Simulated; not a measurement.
# S2F2DyNd, r2SCAN +U: a self-consistent calculation at fixed positions

Program: an electronic-structure code (development build), plane waves with its own PAW datasets. The cell is a crystal's, with a point defect. It was generated, and needn't be a real material.

## Input

Lengths are in Å, energies in eV and positions fractional. Keys for the starting density, mixing and convergence are left out.

```yaml
crystal:
  lattice:
    - [3.863858, 0.085076, 0.000529]
    - [0.085076, 4.0008, 0.051777]
    - [0.000929, 0.090909, 6.91435]
  atoms:
    - { symbol: S, position: [0.281606, 0.226064, 0.682224] }
    - { symbol: S, position: [0.717043, 0.690777, 0.347508] }
    - { symbol: F, position: [0.791217, 0.201628, 0.987884] }
    - { symbol: F, position: [0.249214, 0.75384, 0.999208] }
    - { symbol: Dy, position: [0.21324, 0.218287, 0.265183] }
    - { symbol: Nd, position: [0.71948, 0.797856, 0.757679] }
kpoints:
  mp_grid: { grid: [5, 5, 3], shift: [0.0, 0.5, 0.5] }
magnetization:
  spin_polarized: false
scf:
  occupations: { method: fermi_dirac }
hamiltonian:
  pseudopotentials: { kind: paw }
  xc: r2scan
  hubbard:
    projectors: all-electron-ortho-atomic
    sites:
      - { species: Dy, l: f, u_eff: 4.88 }
      - { species: Nd, l: f, u_eff: 2.84 }
total_charge: 2
basis:
  ecutwfc: 500
```

## Result

- Free energy: -21414.3448 eV per cell, -3569.0575 eV per atom (its zero depends on the PAW datasets)
- Energy extrapolated to zero smearing: -21414.2571 eV per cell
- Valence electrons: 58
- k-points at the start of the run: 38
- Spin: not polarised

Electrons near each atom are the smooth valence density's integral over a sphere (radii in Å: S 1.32, F 0.96, Dy 1.40, Nd 1.40). The spheres may overlap, only waves up to 11 Å⁻¹ are summed, and the values aren't ionic charges.

| Atom | Electrons |
|---|---|
| S 1 | 5.23 |
| S 2 | 5.13 |
| F 3 | 6.65 |
| F 4 | 6.64 |
| Dy 5 | 17.33 |
| Nd 6 | 11.20 |

Eigenvalues of the Hubbard occupation matrices (for one spin):

- Dy 5 4f: 0.01 0.01 0.53 1.00 1.00 1.00 1.00
- Nd 6 4f: 0.01 0.03 0.03 0.06 0.11 0.24 0.99

Long-wave Fourier components of the smooth valence density, as its integral over the cell times exp(-iG·r), in electrons:

| h k l | d, Å | Re | Im |
|---|---|---|---|
| 0 0 1 | 6.913 | 7.28 | -5.03 |
| 0 1 0 | 3.997 | 6.67 | -6.16 |
| 1 0 0 | 3.861 | 1.77 | -6.14 |
| 0 1 1 | 3.500 | -12.6 | 2.66 |
| 0 0 2 | 3.456 | -12.2 | 4.86 |
| 0 1 -1 | 3.422 | 16.7 | 0.37 |
| 1 0 -1 | 3.372 | 17.1 | 5.31 |
| 1 0 1 | 3.370 | -13.5 | -3.53 |
| 1 1 0 | 2.839 | -10.4 | -5.39 |
| 1 -1 0 | 2.719 | 10.8 | 4.44 |
| 0 1 2 | 2.649 | -3.05 | 6.65 |
| 1 1 1 | 2.643 | 6.45 | 6.10 |
| 1 1 -1 | 2.610 | 18.8 | -3.74 |
| 0 1 -2 | 2.581 | -1.26 | 6.85 |

This state isn't known to be the ground state.
